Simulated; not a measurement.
# BiS4Hg, r2SCAN: a self-consistent calculation at fixed positions

Program: an electronic-structure code (development build), plane waves with its own PAW datasets. The cell is a slab in vacuum. It was generated, and needn't be a real material.

## Input

Lengths are in Å, energies in eV and positions fractional. Keys for the starting density, mixing and convergence are left out.

```yaml
crystal:
  lattice:
    - [8.678905, 0.0, 0.0]
    - [1.81935, -10.884831, 0.0]
    - [0.0, 0.0, 19.28741686]
  atoms:
    - { symbol: Bi, position: [0.040426, 0.149202, 0.51985542] }
    - { symbol: S, position: [0.039581, 0.795849, 0.46314204] }
    - { symbol: S, position: [0.289362, 0.050228, 0.44070184] }
    - { symbol: S, position: [0.028631, 0.396515, 0.49798254] }
    - { symbol: S, position: [0.748177, 0.101639, 0.48976382] }
    - { symbol: Hg, position: [0.573462, 0.707535, 0.55929817] }
kpoints:
  mp_grid: { grid: [2, 2, 1], shift: [0.5, 0.0, 0.0] }
magnetization:
  spin_polarized: false
scf:
  occupations: { method: fermi_dirac }
  lower_state_search: "off"
hamiltonian:
  pseudopotentials: { kind: paw }
  xc: r2scan
efield:
  axis: 3
  dipole_correction: true
basis:
  ecutwfc: 500
```

## Result

- Free energy: -29852.5254 eV per cell, -4975.4209 eV per atom (its zero depends on the PAW datasets)
- Energy extrapolated to zero smearing: -29852.1748 eV per cell
- Valence electrons: 59
- k-points at the start of the run: 2
- Spin: not polarised

Electrons near each atom are the smooth valence density's integral over a sphere (radii in Å: Bi 1.40, S 1.32, Hg 1.40). The spheres may overlap, only waves up to 11 Å⁻¹ are summed, and the values aren't ionic charges.

| Atom | Electrons |
|---|---|
| Bi 1 | 12.56 |
| S 2 | 4.70 |
| S 3 | 4.86 |
| S 4 | 4.88 |
| S 5 | 4.87 |
| Hg 6 | 18.47 |

Long-wave Fourier components of the smooth valence density, as its integral over the cell times exp(-iG·r), in electrons:

| h k l | d, Å | Re | Im |
|---|---|---|---|
| 0 0 1 | 19.287 | -55.9 | 4.96 |
| 0 1 0 | 10.885 | 10.2 | 4.17 |
| 0 0 2 | 9.644 | 47.4 | -9.11 |
| 0 1 1 | 9.479 | -14.8 | -6.37 |
| 0 1 -1 | 9.479 | -4.80 | 0.36 |
| 1 0 0 | 8.560 | 5.40 | 2.88 |
| 1 0 1 | 7.824 | -10.6 | -7.99 |
| 1 0 -1 | 7.824 | -1.71 | 2.56 |
| 1 1 0 | 7.343 | -0.47 | -28.0 |
| 0 1 2 | 7.218 | 17.6 | 5.71 |
| 0 1 -2 | 7.218 | 0.02 | -6.03 |
| 1 1 1 | 6.862 | 7.70 | 25.7 |
| 1 1 -1 | 6.862 | -7.38 | 26.7 |
| 0 0 3 | 6.429 | -35.4 | 11.8 |

This state isn't known to be the ground state.
